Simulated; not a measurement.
# F5VHf, PBE: a self-consistent calculation at fixed positions

Program: an electronic-structure code (development build), plane waves with its own PAW datasets. The cell is a crystal's, with a point defect. It was generated, and needn't be a real material.

## Input

Lengths are in Å, energies in eV and positions fractional. Keys for the starting density, mixing and convergence are left out.

```yaml
crystal:
  lattice:
    - [-0.065729, 4.022311, 4.010702]
    - [4.069779, -0.054329, 3.999302]
    - [4.037868, 3.979, -0.022417]
  atoms:
    - { symbol: F, position: [0.256524, 0.239824, 0.766794] }
    - { symbol: F, position: [0.75741, 0.761286, 0.230455] }
    - { symbol: F, position: [0.742857, 0.246896, 0.245636] }
    - { symbol: F, position: [0.255579, 0.74329, 0.24551] }
    - { symbol: F, position: [0.737387, 0.236935, 0.762532] }
    - { symbol: V, position: [0.506976, 0.497668, 0.495527] }
    - { symbol: Hf, position: [0.997347, 0.007202, 0.01251] }
kpoints:
  mp_grid: { grid: [4, 4, 4], shift: [0.5, 0.0, 0.0] }
magnetization:
  spin_polarized: false
scf:
  occupations: { method: fermi_dirac }
  lower_state_search: "off"
hamiltonian:
  pseudopotentials: { kind: paw }
  xc: pbe
basis:
  ecutwfc: 420
```

## Result

- Free energy: -22679.9303 eV per cell, -3239.9900 eV per atom (its zero depends on the PAW datasets)
- Energy extrapolated to zero smearing: -22679.7148 eV per cell
- Valence electrons: 74
- k-points at the start of the run: 32
- Spin: not polarised

Electrons near each atom are the smooth valence density's integral over a sphere (radii in Å: F 0.96, V 1.40, Hf 1.40). The spheres may overlap, only waves up to 11 Å⁻¹ are summed, and the values aren't ionic charges.

| Atom | Electrons |
|---|---|
| F 1 | 6.76 |
| F 2 | 6.77 |
| F 3 | 6.78 |
| F 4 | 6.76 |
| F 5 | 6.74 |
| V 6 | 12.21 |
| Hf 7 | 24.48 |

Long-wave Fourier components of the smooth valence density, as its integral over the cell times exp(-iG·r), in electrons:

| h k l | d, Å | Re | Im |
|---|---|---|---|
| 1 0 0 | 4.714 | 9.88 | 7.05 |
| 0 1 0 | 4.697 | 12.1 | -7.35 |
| 0 0 1 | 4.648 | 13.1 | -8.16 |
| 1 1 1 | 4.614 | 10.4 | -8.41 |
| 0 1 1 | 4.086 | 48.2 | -1.88 |
| 1 0 1 | 4.027 | 35.9 | -1.32 |
| 1 1 0 | 4.016 | 36.0 | 1.16 |
| 1 -1 0 | 2.903 | 19.6 | 0.46 |
| 1 0 -1 | 2.876 | 19.4 | 2.04 |
| 1 2 1 | 2.852 | 19.1 | -1.34 |
| 0 1 -1 | 2.848 | 9.14 | -0.41 |
| 2 1 1 | 2.840 | 8.81 | -1.13 |
| 1 1 2 | 2.834 | 18.9 | -4.25 |
| 1 -1 -1 | 2.478 | 7.46 | -2.08 |

This state isn't known to be the ground state.
